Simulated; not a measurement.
# S2Nb, a composed functional: a self-consistent calculation at fixed positions

Program: an electronic-structure code (development build), plane waves with its own PAW datasets. The cell matches entry 1520919 of the Crystallography Open Database, at 0.983 times its volume per atom.

## Input

Lengths are in Å, energies in eV and positions fractional. Keys for the starting density, mixing and convergence are left out.

```yaml
crystal:
  lattice:
    - [1.65287299, 2.87605766, 0.0]
    - [1.65287299, -2.87605766, 0.0]
    - [0.0, 0.0, -14.72833486]
  atoms:
    - { symbol: S, position: [0.253, 0.747, 0.60526] }
    - { symbol: S, position: [0.253, 0.747, 0.39474] }
    - { symbol: Nb, position: [0.9202, 0.0798, 0.5] }
kpoints:
  mp_grid: { grid: [6, 6, 2], shift: [0.0, 0.0, 0.5] }
magnetization:
  spin_polarized: false
scf:
  occupations: { method: fermi_dirac, width: 0.0141 }
  lower_state_search: "off"
hamiltonian:
  pseudopotentials: { kind: paw }
  xc:
    exchange: { pbe: { weight: 1.0, kappa: 1.174, mu: 0.1725 } }
    correlation: pbe
basis:
  ecutwfc: 420
```

## Result

- Free energy: -6315.5236 eV per cell, -2105.1745 eV per atom (its zero depends on the PAW datasets)
- Energy extrapolated to zero smearing: -6315.5211 eV per cell
- Valence electrons: 25
- k-points at the start of the run: 13
- Spin: not polarised

Electrons near each atom are the smooth valence density's integral over a sphere (radii in Å: S 1.32, Nb 1.40). The spheres may overlap, only waves up to 11 Å⁻¹ are summed, and the values aren't ionic charges.

| Atom | Electrons |
|---|---|
| S 1 | 5.44 |
| S 2 | 5.44 |
| Nb 3 | 11.52 |

Long-wave Fourier components of the smooth valence density, as the integral over the cell of the density times exp(-iG·r), in electrons:

| h k l | d, Å | Re | Im |
|---|---|---|---|
| 0 0 1 | 14.728 | -21.7 | 0.00 |
| 0 0 2 | 7.364 | 13.9 | 0.00 |
| 0 0 3 | 4.909 | -6.33 | 0.00 |
| 0 0 4 | 3.682 | 2.15 | 0.00 |
| 0 0 5 | 2.946 | -1.59 | 0.00 |
| 1 -1 0 | 2.876 | -1.42 | 5.62 |
| 0 1 0 | 2.866 | 5.54 | 1.77 |
| 1 0 0 | 2.866 | 5.54 | -1.77 |
| 1 -1 1 | 2.823 | 0.34 | -5.45 |
| 1 -1 -1 | 2.823 | 0.34 | -5.45 |
| 0 1 1 | 2.813 | -5.43 | -0.69 |
| 0 1 -1 | 2.813 | -5.43 | -0.69 |
| 1 0 1 | 2.813 | -5.43 | 0.69 |
| 1 0 -1 | 2.813 | -5.43 | 0.69 |

This state isn't known to be the ground state.
